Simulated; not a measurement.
# MnBaO3, PBE +U with spin-orbit coupling: a self-consistent calculation at fixed positions

Program: an electronic-structure code (development build), plane waves with its own PAW datasets. The cell is a known structure type with other elements put in, at an estimated volume. It was generated, and needn't be a real material.

## Input

Lengths are in Å, energies in eV and positions fractional. Keys for the starting density, mixing and convergence are left out.

```yaml
crystal:
  lattice:
    - [4.088935, 0.0, 0.0]
    - [0.0, 4.088935, 0.0]
    - [0.0, 0.0, 4.088935]
  atoms:
    - { symbol: Mn, position: [0.0, 0.0, 0.0], spin: 4.5, spin_axis: [0.0, 0.0, 1.0] }
    - { symbol: Ba, position: [0.5, 0.5, 0.5] }
    - { symbol: O, position: [0.5, 0.0, 0.0] }
    - { symbol: O, position: [0.0, 0.5, 0.0] }
    - { symbol: O, position: [0.0, 0.0, 0.5] }
kpoints:
  mp_grid: { grid: [5, 5, 5], shift: [0.0, 0.0, 0.0] }
magnetization:
  noncollinear: true
  spin_orbit: true
scf:
  occupations: { method: fermi_dirac }
hamiltonian:
  pseudopotentials: { kind: paw_fr }
  xc: pbe
  hubbard:
    projectors: all-electron-ortho-atomic
    sites: [{ species: Mn, l: d, u_eff: 5.62 }]
basis:
  ecutwfc: 420
```

## Result

- Free energy: -11555.6506 eV per cell, -2311.1301 eV per atom (its zero depends on the PAW datasets)
- Energy extrapolated to zero smearing: -11555.6074 eV per cell
- Valence electrons: 43
- k-points at the start of the run: 18
- Spin: spinor wavefunctions
- Total spin moment of the cell: about (0.0, 0.0, 3.0) μB

Electrons near each atom are the smooth valence density's integral over a sphere (radii in Å: Mn 1.40, Ba 1.40, O 0.95). The spheres may overlap, only waves up to 11 Å⁻¹ are summed, and the values aren't ionic charges. The spin moments are the program's own, under a smooth weight round each atom that overlaps its neighbours', so an atom can show some of a neighbour's spin and they needn't add up to the total.

| Atom | Electrons | Spin moment (x, y, z), μB |
|---|---|---|
| Mn 1 | 14.61 | 0.00, 0.00, 3.66 |
| Ba 2 | 7.39 | 0.00, 0.00, 0.01 |
| O 3 | 5.58 | 0.00, 0.00, -0.09 |
| O 4 | 5.58 | 0.00, 0.00, -0.09 |
| O 5 | 5.58 | 0.00, 0.00, -0.09 |

Eigenvalues of the Hubbard occupation matrices (spin and orbital together):

- Mn 1 3d: 0.06 0.06 0.06 0.15 0.15 0.78 0.78 0.99 0.99 0.99

Long-wave Fourier components of the smooth valence density, as the integral over the cell of the density times exp(-iG·r), in electrons:

| h k l | d, Å | Re | Im |
|---|---|---|---|
| 0 0 1 | 4.089 | 11.6 | 0.00 |
| 0 1 0 | 4.089 | 11.6 | 0.00 |
| 1 0 0 | 4.089 | 11.6 | 0.00 |
| 0 1 1 | 2.891 | 8.76 | 0.00 |
| 0 1 -1 | 2.891 | 8.76 | 0.00 |
| 1 0 1 | 2.891 | 8.76 | 0.00 |
| 1 0 -1 | 2.891 | 8.76 | 0.00 |
| 1 1 0 | 2.891 | 8.76 | 0.00 |
| 1 -1 0 | 2.891 | 8.76 | 0.00 |
| 1 1 1 | 2.361 | -4.26 | 0.00 |
| 1 1 -1 | 2.361 | -4.26 | 0.00 |
| 1 -1 1 | 2.361 | -4.26 | 0.00 |
| 1 -1 -1 | 2.361 | -4.26 | 0.00 |
| 0 0 2 | 2.045 | 18.0 | 0.00 |

This state isn't known to be the ground state.
